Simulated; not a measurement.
# Pb6U2, PBE: a self-consistent calculation at fixed positions

Program: an electronic-structure code (development build), plane waves with its own PAW datasets. The cell matches entry 1538056 of the Crystallography Open Database, at 1.010 times its volume per atom.

## Input

Lengths are in Å, energies in eV and positions fractional. Keys for the starting density, mixing and convergence are left out.

```yaml
crystal:
  lattice:
    - [4.79932596, 4.79932596, 0.0]
    - [4.79932596, -4.79932596, 0.0]
    - [0.0, 0.0, 4.79932596]
  atoms:
    - { symbol: Pb, position: [0.25, 0.75, 0.5] }
    - { symbol: Pb, position: [0.75, 0.25, 0.5] }
    - { symbol: Pb, position: [0.25, 0.25, 0.5] }
    - { symbol: Pb, position: [0.75, 0.75, 0.5] }
    - { symbol: Pb, position: [0.0, 0.5, 0.0] }
    - { symbol: Pb, position: [0.5, 0.0, 0.0] }
    - { symbol: U, position: [0.0, 0.0, 0.0], spin: 2.0 }
    - { symbol: U, position: [0.5, 0.5, 0.0], spin: -2.0 }
kpoints:
  mp_grid: { grid: [3, 3, 4], shift: [0.0, 0.0, 0.0] }
magnetization:
  spin_polarized: true
scf:
  occupations: { method: fermi_dirac }
  lower_state_search: "off"
hamiltonian:
  pseudopotentials: { kind: paw }
  xc: pbe
basis:
  ecutwfc: 420
```

## Result

- Free energy: -99618.8280 eV per cell, -12452.3535 eV per atom (its zero depends on the PAW datasets)
- Energy extrapolated to zero smearing: -99618.5487 eV per cell
- Valence electrons: 112
- k-points at the start of the run: 9
- Spin: collinear
- Total spin moment of the cell: about 0.0 μB

Electrons near each atom are the smooth valence density's integral over a sphere (radii in Å: Pb 1.40, U 1.40). The spheres may overlap, only waves up to 11 Å⁻¹ are summed, and the values aren't ionic charges. The spin moments are the program's own, from other spheres that don't overlap.

| Atom | Electrons | Spin moment, μB |
|---|---|---|
| Pb 1 | 12.10 | 0.00 |
| Pb 2 | 12.10 | 0.00 |
| Pb 3 | 12.10 | 0.00 |
| Pb 4 | 12.10 | 0.00 |
| Pb 5 | 12.10 | 0.00 |
| Pb 6 | 12.10 | 0.00 |
| U 7 | 10.89 | 2.56 |
| U 8 | 10.89 | -2.56 |

Long-wave Fourier components of the smooth valence density, as the integral over the cell of the density times exp(-iG·r), in electrons:

| h k l | d, Å | Re | Im |
|---|---|---|---|
| 0 0 1 | 4.799 | -2.50 | 0.00 |
| 1 1 0 | 4.799 | -2.48 | 0.00 |
| 1 -1 0 | 4.799 | -2.48 | 0.00 |
| 0 2 0 | 3.394 | -3.83 | 0.00 |
| 1 1 1 | 3.394 | -3.82 | 0.00 |
| 1 1 -1 | 3.394 | -3.82 | 0.00 |
| 1 -1 1 | 3.394 | -3.82 | 0.00 |
| 1 -1 -1 | 3.394 | -3.82 | 0.00 |
| 2 0 0 | 3.394 | -3.83 | 0.00 |
| 0 2 1 | 2.771 | 50.6 | 0.00 |
| 0 2 -1 | 2.771 | 50.6 | 0.00 |
| 2 0 1 | 2.771 | 50.6 | 0.00 |
| 2 0 -1 | 2.771 | 50.6 | 0.00 |
| 0 0 2 | 2.400 | 41.1 | 0.00 |

This state isn't known to be the ground state. An open f shell has many self-consistent states, and a run often ends in a higher one.
